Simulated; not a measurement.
# Zn2Cr4S8, r2SCAN: a self-consistent calculation at fixed positions

Program: an electronic-structure code (development build), plane waves with its own PAW datasets. The cell matches entry 9006521 of the Crystallography Open Database, at 0.972 times its volume per atom.

## Input

Lengths are in Å, energies in eV and positions fractional. Keys for the starting density, mixing and convergence are left out.

```yaml
crystal:
  lattice:
    - [0.0, 4.938986, 4.938986]
    - [4.938986, 0.0, 4.938986]
    - [4.938986, 4.938986, 0.0]
  atoms:
    - { symbol: Zn, position: [0.125, 0.125, 0.125] }
    - { symbol: Zn, position: [0.875, 0.875, 0.875] }
    - { symbol: Cr, position: [0.5, 0.5, 0.5] }
    - { symbol: Cr, position: [0.0, 0.5, 0.5] }
    - { symbol: Cr, position: [0.5, 0.5, 0.0] }
    - { symbol: Cr, position: [0.5, 0.0, 0.5] }
    - { symbol: S, position: [0.25958, 0.25958, 0.25958] }
    - { symbol: S, position: [0.27874, 0.74042, 0.74042] }
    - { symbol: S, position: [0.25958, 0.25958, 0.72126] }
    - { symbol: S, position: [0.74042, 0.27874, 0.74042] }
    - { symbol: S, position: [0.72126, 0.25958, 0.25958] }
    - { symbol: S, position: [0.74042, 0.74042, 0.74042] }
    - { symbol: S, position: [0.25958, 0.72126, 0.25958] }
    - { symbol: S, position: [0.74042, 0.74042, 0.27874] }
kpoints:
  mp_grid: { grid: [3, 3, 3], shift: [0.0, 0.0, 0.0] }
magnetization:
  spin_polarized: false
scf:
  occupations: { method: fermi_dirac }
  lower_state_search: "off"
hamiltonian:
  pseudopotentials: { kind: paw }
  xc: r2scan
basis:
  ecutwfc: 500
```

## Result

- Free energy: -27435.7992 eV per cell, -1959.6999 eV per atom (its zero depends on the PAW datasets)
- Energy extrapolated to zero smearing: -27435.4913 eV per cell
- Valence electrons: 128
- k-points at the start of the run: 4
- Spin: not polarised

Electrons near each atom are the smooth valence density's integral over a sphere (radii in Å: Zn 1.40, Cr 1.40, S 1.32). The spheres may overlap, only waves up to 11 Å⁻¹ are summed, and the values aren't ionic charges.

| Atom | Electrons |
|---|---|
| Zn 1 | 11.60 |
| Zn 2 | 11.60 |
| Cr 3 | 13.54 |
| Cr 4 | 13.54 |
| Cr 5 | 13.54 |
| Cr 6 | 13.54 |
| S 7 | 5.51 |
| S 8 | 5.51 |
| S 9 | 5.51 |
| S 10 | 5.51 |
| S 11 | 5.51 |
| S 12 | 5.51 |
| S 13 | 5.51 |
| S 14 | 5.51 |

Long-wave Fourier components of the smooth valence density, as its integral over the cell times exp(-iG·r), in electrons:

| h k l | d, Å | Re | Im |
|---|---|---|---|
| 0 0 1 | 5.703 | -13.0 | 0.00 |
| 0 1 0 | 5.703 | -13.0 | 0.00 |
| 1 0 0 | 5.703 | -13.0 | 0.00 |
| 1 1 1 | 5.703 | 13.0 | 0.00 |
| 0 1 -1 | 3.492 | 18.4 | 0.00 |
| 1 0 -1 | 3.492 | 18.4 | 0.00 |
| 1 1 2 | 3.492 | -18.4 | 0.00 |
| 1 2 1 | 3.492 | -18.4 | 0.00 |
| 1 -1 0 | 3.492 | 18.4 | 0.00 |
| 2 1 1 | 3.492 | -18.4 | 0.00 |
| 0 1 2 | 2.978 | -29.8 | 0.00 |
| 0 2 1 | 2.978 | -29.8 | 0.00 |
| 1 0 2 | 2.978 | -29.8 | 0.00 |
| 1 1 -1 | 2.978 | 29.8 | 0.00 |

This state isn't known to be the ground state.
